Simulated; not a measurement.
# Ba2Ti2O6, r2SCAN: a self-consistent calculation at fixed positions

Program: an electronic-structure code (development build), plane waves with its own PAW datasets. The cell matches entry 2100862 of the Crystallography Open Database, at 1.016 times its volume per atom.

## Input

Lengths are in Å, energies in eV and positions fractional. Keys for the starting density, mixing and convergence are left out.

```yaml
crystal:
  lattice:
    - [4.02699977, 4.02699977, 0.0]
    - [0.0, 4.02699977, 4.02699977]
    - [4.02699977, 0.0, 4.02699977]
  atoms:
    - { symbol: Ba, position: [0.25, 0.25, 0.25] }
    - { symbol: Ba, position: [0.75, 0.75, 0.75] }
    - { symbol: Ti, position: [0.0, 0.0, 0.0] }
    - { symbol: Ti, position: [0.5, 0.5, 0.5] }
    - { symbol: O, position: [0.25, 0.75, 0.25] }
    - { symbol: O, position: [0.75, 0.25, 0.75] }
    - { symbol: O, position: [0.25, 0.25, 0.75] }
    - { symbol: O, position: [0.75, 0.75, 0.25] }
    - { symbol: O, position: [0.25, 0.75, 0.75] }
    - { symbol: O, position: [0.75, 0.25, 0.25] }
kpoints:
  mp_grid: { grid: [4, 4, 4], shift: [0.0, 0.0, 0.0] }
magnetization:
  spin_polarized: true
scf:
  occupations: { method: fermi_dirac, width: 0.0484 }
hamiltonian:
  pseudopotentials: { kind: paw }
  xc: r2scan
total_charge: 2
basis:
  ecutwfc: 500
```

## Result

- Free energy: -20386.3048 eV per cell, -2038.6305 eV per atom (its zero depends on the PAW datasets)
- Energy extrapolated to zero smearing: -20386.2825 eV per cell
- Valence electrons: 78
- k-points at the start of the run: 8
- Spin: collinear
- Total spin moment of the cell: about 2.0 μB

Electrons near each atom are the smooth valence density's integral over a sphere (radii in Å: Ba 1.40, Ti 1.40, O 0.95). The spheres may overlap, only waves up to 11 Å⁻¹ are summed, and the values aren't ionic charges. The spin moments are the program's own, from other spheres that don't overlap.

| Atom | Electrons | Spin moment, μB |
|---|---|---|
| Ba 1 | 7.34 | 0.01 |
| Ba 2 | 7.34 | 0.01 |
| Ti 3 | 11.36 | -0.10 |
| Ti 4 | 11.36 | -0.10 |
| O 5 | 5.60 | 0.36 |
| O 6 | 5.60 | 0.36 |
| O 7 | 5.60 | 0.36 |
| O 8 | 5.60 | 0.36 |
| O 9 | 5.60 | 0.36 |
| O 10 | 5.60 | 0.36 |

Long-wave Fourier components of the smooth valence density, as its integral over the cell times exp(-iG·r), in electrons:

| h k l | d, Å | Re | Im |
|---|---|---|---|
| 0 1 1 | 4.027 | 16.8 | 0.00 |
| 1 0 1 | 4.027 | 16.8 | 0.00 |
| 1 1 0 | 4.027 | 16.8 | 0.00 |
| 0 1 -1 | 2.848 | 11.2 | 0.00 |
| 1 0 -1 | 2.848 | 11.2 | 0.00 |
| 1 1 2 | 2.848 | 11.2 | 0.00 |
| 1 2 1 | 2.848 | 11.2 | 0.00 |
| 1 -1 0 | 2.848 | 11.2 | 0.00 |
| 2 1 1 | 2.848 | 11.2 | 0.00 |
| 0 0 2 | 2.325 | -14.0 | 0.00 |
| 0 2 0 | 2.325 | -14.0 | 0.00 |
| 2 0 0 | 2.325 | -14.0 | 0.00 |
| 2 2 2 | 2.325 | -14.0 | 0.00 |
| 0 2 2 | 2.014 | 29.7 | 0.00 |

This state isn't known to be the ground state.
